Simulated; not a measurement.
# HoPt3, r2SCAN: a self-consistent calculation at fixed positions

Program: an electronic-structure code (development build), plane waves with its own PAW datasets. The cell is a slab in vacuum. It was generated, and needn't be a real material.

## Input

Lengths are in Å, energies in eV and positions fractional. Keys for the starting density, mixing and convergence are left out.

```yaml
crystal:
  lattice:
    - [4.058677, 0.0, 0.0]
    - [0.021503, 4.03838, 0.0]
    - [0.0, 0.0, 14.845605]
  atoms:
    - { symbol: Ho, position: [0.048411, 0.014108, 0.214323], spin: 4.0 }
    - { symbol: Pt, position: [0.505794, 0.957989, 0.062886] }
    - { symbol: Pt, position: [0.493463, 0.506222, 0.216326] }
    - { symbol: Pt, position: [0.024183, 0.493301, 0.066756] }
kpoints:
  mp_grid: { grid: [5, 5, 1], shift: [0.5, 0.0, 0.0] }
magnetization:
  spin_polarized: true
scf:
  occupations: { method: methfessel_paxton, width: 0.1153 }
hamiltonian:
  pseudopotentials: { kind: paw }
  xc: r2scan
basis:
  ecutwfc: 500
```

## Result

- Free energy: -48942.0622 eV per cell, -12235.5156 eV per atom (its zero depends on the PAW datasets)
- Energy extrapolated to zero smearing: -48942.0619 eV per cell
- Valence electrons: 75
- k-points at the start of the run: 13
- Spin: collinear
- Total spin moment of the cell: about 4.6 μB

Electrons near each atom are the smooth valence density's integral over a sphere (radii in Å: Ho 1.40, Pt 1.40). The spheres may overlap, only waves up to 11 Å⁻¹ are summed, and the values aren't ionic charges. The spin moments are the program's own, from other spheres that don't overlap.

| Atom | Electrons | Spin moment, μB |
|---|---|---|
| Ho 1 | 18.82 | 3.96 |
| Pt 2 | 16.80 | 0.10 |
| Pt 3 | 17.00 | 0.13 |
| Pt 4 | 16.82 | 0.09 |

Long-wave Fourier components of the smooth valence density, as its integral over the cell times exp(-iG·r), in electrons:

| h k l | d, Å | Re | Im |
|---|---|---|---|
| 0 0 1 | 14.846 | 40.6 | -51.1 |
| 0 0 2 | 7.423 | -9.65 | -39.1 |
| 0 0 3 | 4.949 | -9.59 | -2.39 |
| 1 0 0 | 4.059 | 1.33 | -6.93 |
| 0 1 0 | 4.038 | 1.68 | 2.07 |
| 1 0 1 | 3.915 | -5.45 | -4.24 |
| 1 0 -1 | 3.915 | 6.12 | -0.89 |
| 0 1 1 | 3.897 | 0.72 | 0.85 |
| 0 1 -1 | 3.897 | 0.19 | 4.08 |
| 0 0 4 | 3.711 | 16.4 | -3.91 |
| 1 0 2 | 3.561 | -5.11 | 2.13 |
| 1 0 -2 | 3.561 | 1.41 | 5.06 |
| 0 1 2 | 3.547 | -0.19 | 1.95 |
| 0 1 -2 | 3.547 | -3.28 | 3.39 |

This state isn't known to be the ground state. An open f shell has many self-consistent states, and a run often ends in a higher one.
